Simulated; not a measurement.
# Mn4Ca2, r2SCAN with spin-orbit coupling: a self-consistent calculation at fixed positions

Program: an electronic-structure code (development build), plane waves with its own PAW datasets. The cell is a known structure type with other elements put in, then strained and with its atoms displaced. It was generated, and needn't be a real material.

## Input

Lengths are in Å, energies in eV and positions fractional. Keys for the starting density, mixing and convergence are left out.

```yaml
crystal:
  lattice:
    - [0.018663, 3.519369, 3.537689]
    - [3.896737, -0.27136, 3.827712]
    - [3.545076, 3.457731, 0.080301]
  atoms:
    - { symbol: Mn, position: [0.602565, 0.674555, 0.609242], spin: 4.5, spin_axis: [0.71578, 0.69814, 0.01621] }
    - { symbol: Mn, position: [0.142429, 0.629883, 0.648965], spin: -4.5, spin_axis: [0.71578, 0.69814, 0.01621] }
    - { symbol: Mn, position: [0.600376, 0.67043, 0.121146], spin: 4.5, spin_axis: [0.71578, 0.69814, 0.01621] }
    - { symbol: Mn, position: [0.557788, 0.118866, 0.66187], spin: -4.5, spin_axis: [0.71578, 0.69814, 0.01621] }
    - { symbol: Ca, position: [0.015519, 0.012764, 0.004334] }
    - { symbol: Ca, position: [0.26915, 0.258455, 0.24815] }
kpoints:
  mp_grid: { grid: [5, 4, 5], shift: [0.0, 0.5, 0.5] }
magnetization:
  noncollinear: true
  spin_orbit: true
scf:
  occupations: { method: fermi_dirac }
hamiltonian:
  pseudopotentials: { kind: paw_fr }
  xc: r2scan
basis:
  ecutwfc: 500
```

## Result

- Free energy: -19250.3492 eV per cell, -3208.3915 eV per atom (its zero depends on the PAW datasets)
- Energy extrapolated to zero smearing: -19250.2683 eV per cell
- Valence electrons: 80
- k-points at the start of the run: 100
- Spin: spinor wavefunctions
- Total spin moment of the cell: about (0.2, 0.2, 0.0) μB

Electrons near each atom are the smooth valence density's integral over a sphere (radii in Å: Mn 1.40, Ca 1.40). The spheres may overlap, only waves up to 11 Å⁻¹ are summed, and the values aren't ionic charges. The spin moments are the program's own, under a smooth weight round each atom that overlaps its neighbours', so an atom can show some of a neighbour's spin and they needn't add up to the total.

| Atom | Electrons | Spin moment (x, y, z), μB |
|---|---|---|
| Mn 1 | 14.68 | 2.17, 2.11, 0.05 |
| Mn 2 | 14.63 | -2.10, -2.04, -0.05 |
| Mn 3 | 14.68 | 2.16, 2.10, 0.05 |
| Mn 4 | 14.62 | -2.06, -2.01, -0.05 |
| Ca 5 | 8.82 | 0.00, 0.00, 0.00 |
| Ca 6 | 8.76 | 0.01, 0.01, 0.00 |

Long-wave Fourier components of the smooth valence density, as its integral over the cell times exp(-iG·r), in electrons:

| h k l | d, Å | Re | Im |
|---|---|---|---|
| 0 1 0 | 4.574 | -4.12 | 14.9 |
| 1 1 1 | 4.146 | -9.35 | -10.3 |
| 1 0 0 | 4.120 | -17.2 | 1.55 |
| 0 0 1 | 4.032 | -7.01 | 12.2 |
| 0 1 1 | 3.687 | 0.71 | -0.57 |
| 1 1 0 | 3.625 | -7.07 | -1.10 |
| 1 0 1 | 3.610 | 5.90 | -0.15 |
| 1 2 1 | 2.720 | 9.73 | -8.28 |
| 1 -1 0 | 2.698 | 9.07 | 5.18 |
| 0 1 -1 | 2.626 | 9.84 | -2.90 |
| 2 1 1 | 2.495 | 7.96 | 6.18 |
| 1 1 2 | 2.474 | 8.52 | -5.19 |
| 1 0 -1 | 2.468 | 7.55 | 3.48 |
| 0 2 1 | 2.349 | 19.0 | 13.6 |

This state isn't known to be the ground state.
